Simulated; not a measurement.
# Hf8O15, r2SCAN: a self-consistent calculation at fixed positions

Program: an electronic-structure code (development build), plane waves with its own PAW datasets. The cell is a crystal's, with a point defect. It was generated, and needn't be a real material.

## Input

Lengths are in Å, energies in eV and positions fractional. Keys for the starting density, mixing and convergence are left out.

```yaml
crystal:
  lattice:
    - [0.0, 5.05349702, 5.05349702]
    - [5.05349702, 0.0, 5.05349702]
    - [5.05349702, 5.05349702, 0.0]
  atoms:
    - { symbol: Hf, position: [0.003262723, 0.003262723, 0.003262723], spin: 0.25 }
    - { symbol: Hf, position: [0.003262723, 0.003262723, 0.490211832], spin: 0.25 }
    - { symbol: Hf, position: [0.003262723, 0.490211832, 0.003262723], spin: 0.25 }
    - { symbol: Hf, position: [0.0, 0.5, 0.5] }
    - { symbol: Hf, position: [0.490211832, 0.003262723, 0.003262723], spin: 0.25 }
    - { symbol: Hf, position: [0.5, 0.0, 0.5] }
    - { symbol: Hf, position: [0.5, 0.5, 0.0] }
    - { symbol: Hf, position: [0.5, 0.5, 0.5] }
    - { symbol: O, position: [0.125, 0.125, 0.125] }
    - { symbol: O, position: [0.125, 0.125, 0.625] }
    - { symbol: O, position: [0.125, 0.625, 0.125] }
    - { symbol: O, position: [0.125, 0.625, 0.625] }
    - { symbol: O, position: [0.625, 0.125, 0.125] }
    - { symbol: O, position: [0.625, 0.125, 0.625] }
    - { symbol: O, position: [0.625, 0.625, 0.125] }
    - { symbol: O, position: [0.625, 0.625, 0.625] }
    - { symbol: O, position: [0.375, 0.375, 0.375] }
    - { symbol: O, position: [0.375, 0.375, 0.875] }
    - { symbol: O, position: [0.375, 0.875, 0.375] }
    - { symbol: O, position: [0.375, 0.875, 0.875] }
    - { symbol: O, position: [0.875, 0.375, 0.375] }
    - { symbol: O, position: [0.875, 0.375, 0.875] }
    - { symbol: O, position: [0.875, 0.875, 0.375] }
kpoints:
  mp_grid: { grid: [3, 3, 3], shift: [0.0, 0.0, 0.0] }
magnetization:
  spin_polarized: true
scf:
  occupations: { method: fermi_dirac }
hamiltonian:
  pseudopotentials: { kind: paw }
  xc: r2scan
basis:
  ecutwfc: 500
total_charge: 1
```

## Result

- Free energy: -134455.4377 eV per cell, -5845.8886 eV per atom (its zero depends on the PAW datasets)
- Energy extrapolated to zero smearing: -134455.4370 eV per cell
- Valence electrons: 297
- k-points at the start of the run: 4
- Spin: collinear

Electrons near each atom are the smooth valence density's integral over a sphere (radii in Å: Hf 1.40, O 0.95). The spheres may overlap, only waves up to 11 Å⁻¹ are summed, and the values aren't ionic charges. The spin moments are the program's own, from other spheres that don't overlap.

| Atom | Electrons | Spin moment, μB |
|---|---|---|
| Hf 1 | 24.05 | 0.03 |
| Hf 2 | 24.05 | 0.03 |
| Hf 3 | 24.05 | 0.03 |
| Hf 4 | 24.08 | 0.00 |
| Hf 5 | 24.05 | 0.03 |
| Hf 6 | 24.08 | 0.00 |
| Hf 7 | 24.08 | 0.00 |
| Hf 8 | 24.08 | 0.00 |
| O 9 | 5.89 | 0.04 |
| O 10 | 5.83 | 0.03 |
| O 11 | 5.83 | 0.03 |
| O 12 | 5.83 | 0.03 |
| O 13 | 5.83 | 0.03 |
| O 14 | 5.83 | 0.03 |
| O 15 | 5.83 | 0.03 |
| O 16 | 5.85 | 0.00 |
| O 17 | 5.85 | 0.01 |
| O 18 | 5.86 | 0.00 |
| O 19 | 5.86 | 0.00 |
| O 20 | 5.86 | 0.00 |
| O 21 | 5.86 | 0.00 |
| O 22 | 5.86 | 0.00 |
| O 23 | 5.86 | 0.00 |

Long-wave Fourier components of the smooth valence density, as its integral over the cell times exp(-iG·r), in electrons:

| h k l | d, Å | Re | Im |
|---|---|---|---|
| 0 0 1 | 5.835 | -4.00 | -6.74 |
| 0 1 0 | 5.835 | -4.00 | -6.74 |
| 1 0 0 | 5.835 | -4.00 | -6.74 |
| 1 1 1 | 5.835 | 4.00 | -6.74 |
| 0 1 1 | 5.053 | 0.00 | -9.07 |
| 1 0 1 | 5.053 | 0.00 | -9.07 |
| 1 1 0 | 5.053 | 0.00 | -9.07 |
| 0 1 -1 | 3.573 | -4.86 | 0.00 |
| 1 0 -1 | 3.573 | -4.86 | 0.00 |
| 1 1 2 | 3.573 | 4.86 | 0.00 |
| 1 2 1 | 3.573 | 4.86 | 0.00 |
| 1 -1 0 | 3.573 | -4.86 | 0.00 |
| 2 1 1 | 3.573 | 4.86 | 0.00 |
| 0 1 2 | 3.047 | 3.11 | -3.95 |

This state isn't known to be the ground state.
